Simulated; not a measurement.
# Ge6Mn6Sc, r2SCAN +U: a self-consistent calculation at fixed positions

Program: an electronic-structure code (development build), plane waves with its own PAW datasets. The cell is a slab in vacuum. It was generated, and needn't be a real material.

## Input

Lengths are in Å, energies in eV and positions fractional. Keys for the starting density, mixing and convergence are left out.

```yaml
crystal:
  lattice:
    - [4.983374, 0.0, 0.0]
    - [0.04324, -7.818866, 0.0]
    - [0.0, 0.0, 20.94075821]
  atoms:
    - { symbol: Ge, position: [0.715568, 0.17322, 0.51167322] }
    - { symbol: Ge, position: [0.722082, 0.83444, 0.51946524] }
    - { symbol: Mn, position: [0.239325, 0.254337, 0.51754325] }
    - { symbol: Mn, position: [0.466958, 0.267697, 0.41069074] }
    - { symbol: Mn, position: [0.969291, 0.240099, 0.40590698] }
    - { symbol: Mn, position: [0.934082, 0.726403, 0.40744073] }
    - { symbol: Mn, position: [0.48067, 0.742843, 0.41137757] }
    - { symbol: Mn, position: [0.20351, 0.76628, 0.52112867] }
    - { symbol: Sc, position: [0.715056, 0.492866, 0.50884988] }
    - { symbol: Ge, position: [0.176452, 0.007728, 0.44138654] }
    - { symbol: Ge, position: [0.197905, 0.019097, 0.59409302] }
    - { symbol: Ge, position: [0.19744, 0.499684, 0.45018558] }
    - { symbol: Ge, position: [0.207648, 0.505222, 0.58569822] }
kpoints:
  mp_grid: { grid: [4, 3, 1], shift: [0.0, 0.0, 0.0] }
magnetization:
  spin_polarized: false
scf:
  occupations: { method: fermi_dirac }
  lower_state_search: "off"
hamiltonian:
  pseudopotentials: { kind: paw }
  xc: r2scan
  hubbard:
    projectors: all-electron-ortho-atomic
    sites: [{ species: Mn, l: d, u: 2.06, j: 0.8 }]
efield:
  axis: 3
  dipole_correction: true
  amplitude: -0.013
basis:
  ecutwfc: 500
```

## Result

- Free energy: -51359.4968 eV per cell, -3950.7305 eV per atom (its zero depends on the PAW datasets)
- Energy extrapolated to zero smearing: -51359.2544 eV per cell
- Valence electrons: 185
- k-points at the start of the run: 7
- Spin: not polarised

Electrons near each atom are the smooth valence density's integral over a sphere (radii in Å: Ge 1.40, Mn 1.40, Sc 1.40). The spheres may overlap, only waves up to 11 Å⁻¹ are summed, and the values aren't ionic charges.

| Atom | Electrons |
|---|---|
| Ge 1 | 13.12 |
| Ge 2 | 13.01 |
| Mn 3 | 14.88 |
| Mn 4 | 14.54 |
| Mn 5 | 14.63 |
| Mn 6 | 14.50 |
| Mn 7 | 14.46 |
| Mn 8 | 14.74 |
| Sc 9 | 9.63 |
| Ge 10 | 13.24 |
| Ge 11 | 12.67 |
| Ge 12 | 13.46 |
| Ge 13 | 12.85 |

Eigenvalues of the Hubbard occupation matrices (for one spin):

- Mn 3 3d: 0.50 0.53 0.61 0.66 0.71
- Mn 4 3d: 0.29 0.41 0.66 0.75 0.86
- Mn 5 3d: 0.34 0.47 0.65 0.74 0.81
- Mn 6 3d: 0.25 0.54 0.62 0.67 0.90
- Mn 7 3d: 0.24 0.49 0.65 0.68 0.90
- Mn 8 3d: 0.52 0.54 0.59 0.65 0.70

Long-wave Fourier components of the smooth valence density, as its integral over the cell times exp(-iG·r), in electrons:

| h k l | d, Å | Re | Im |
|---|---|---|---|
| 0 0 1 | 20.941 | -167 | -19.7 |
| 0 0 2 | 10.470 | 121 | 32.0 |
| 0 1 0 | 7.819 | 0.33 | -2.69 |
| 0 1 1 | 7.325 | -0.84 | 4.88 |
| 0 1 -1 | 7.325 | 0.38 | -0.10 |
| 0 0 3 | 6.980 | -62.4 | -32.4 |
| 0 1 2 | 6.265 | 1.25 | -5.70 |
| 0 1 -2 | 6.265 | -1.08 | 2.35 |
| 0 0 4 | 5.235 | 9.55 | 21.2 |
| 0 1 3 | 5.207 | -1.81 | 5.14 |
| 0 1 -3 | 5.207 | 1.47 | -3.22 |
| 1 0 0 | 4.983 | 13.3 | -34.8 |
| 1 0 1 | 4.848 | -4.13 | 31.1 |
| 1 0 -1 | 4.848 | -18.6 | 29.8 |

This state isn't known to be the ground state.
